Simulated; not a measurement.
# Sb8Sm4, r2SCAN: a self-consistent calculation at fixed positions

Program: an electronic-structure code (development build), plane waves with its own PAW datasets. The cell is a known structure type with other elements put in, at an estimated volume. It was generated, and needn't be a real material.

## Input

Lengths are in Å, energies in eV and positions fractional. Keys for the starting density, mixing and convergence are left out.

```yaml
crystal:
  lattice:
    - [9.155655, 0.0, 0.0]
    - [0.0, 7.6851, 0.0]
    - [0.0, 0.0, 4.580368]
  atoms:
    - { symbol: Sb, position: [0.832, 0.0245, 0.25] }
    - { symbol: Sb, position: [0.168, 0.9755, 0.75] }
    - { symbol: Sb, position: [0.332, 0.4755, 0.75] }
    - { symbol: Sb, position: [0.668, 0.5245, 0.25] }
    - { symbol: Sb, position: [0.4288, 0.1439, 0.25] }
    - { symbol: Sb, position: [0.5712, 0.8561, 0.75] }
    - { symbol: Sb, position: [0.9288, 0.3561, 0.75] }
    - { symbol: Sb, position: [0.0712, 0.6439, 0.25] }
    - { symbol: Sm, position: [0.11607, 0.24978, 0.25] }
    - { symbol: Sm, position: [0.88393, 0.75022, 0.75] }
    - { symbol: Sm, position: [0.61607, 0.25022, 0.75] }
    - { symbol: Sm, position: [0.38393, 0.74978, 0.25] }
kpoints:
  mp_grid: { grid: [2, 3, 4], shift: [0.5, 0.5, 0.0] }
magnetization:
  spin_polarized: false
scf:
  occupations: { method: cold, width: 0.2913 }
hamiltonian:
  pseudopotentials: { kind: paw }
  xc: r2scan
basis:
  ecutwfc: 500
```

## Result

- Free energy: -85010.9423 eV per cell, -7084.2452 eV per atom (its zero depends on the PAW datasets)
- Energy extrapolated to zero smearing: -85011.0876 eV per cell
- Valence electrons: 184
- k-points at the start of the run: 12 (the crystal's symmetry wasn't imposed)
- Spin: not polarised

Electrons near each atom are the smooth valence density's integral over a sphere (radii in Å: Sb 1.40, Sm 1.40). The spheres may overlap, only waves up to 11 Å⁻¹ are summed, and the values aren't ionic charges.

| Atom | Electrons |
|---|---|
| Sb 1 | 13.09 |
| Sb 2 | 13.09 |
| Sb 3 | 13.09 |
| Sb 4 | 13.09 |
| Sb 5 | 13.20 |
| Sb 6 | 13.20 |
| Sb 7 | 13.20 |
| Sb 8 | 13.20 |
| Sm 9 | 13.83 |
| Sm 10 | 13.83 |
| Sm 11 | 13.83 |
| Sm 12 | 13.83 |

Long-wave Fourier components of the smooth valence density, as the integral over the cell of the density times exp(-iG·r), in electrons:

| h k l | d, Å | Re | Im |
|---|---|---|---|
| 1 1 0 | 5.886 | -3.52 | 0.00 |
| 1 -1 0 | 5.886 | -3.52 | 0.00 |
| 2 0 0 | 4.578 | 10.5 | 0.00 |
| 1 0 1 | 4.096 | -10.2 | 0.00 |
| 1 0 -1 | 4.096 | 10.2 | 0.00 |
| 2 1 0 | 3.933 | -10.9 | 0.00 |
| 2 -1 0 | 3.933 | 10.9 | 0.00 |
| 0 2 0 | 3.843 | -12.0 | 0.00 |
| 1 1 1 | 3.615 | -4.37 | 0.00 |
| 1 1 -1 | 3.615 | 4.38 | 0.00 |
| 1 -1 1 | 3.615 | 4.38 | 0.00 |
| 1 -1 -1 | 3.615 | -4.37 | 0.00 |
| 1 2 0 | 3.543 | -6.46 | 0.00 |
| 1 -2 0 | 3.543 | 6.46 | 0.00 |

This state isn't known to be the ground state. Spin polarisation was switched off, and a magnetic state may lie much lower.
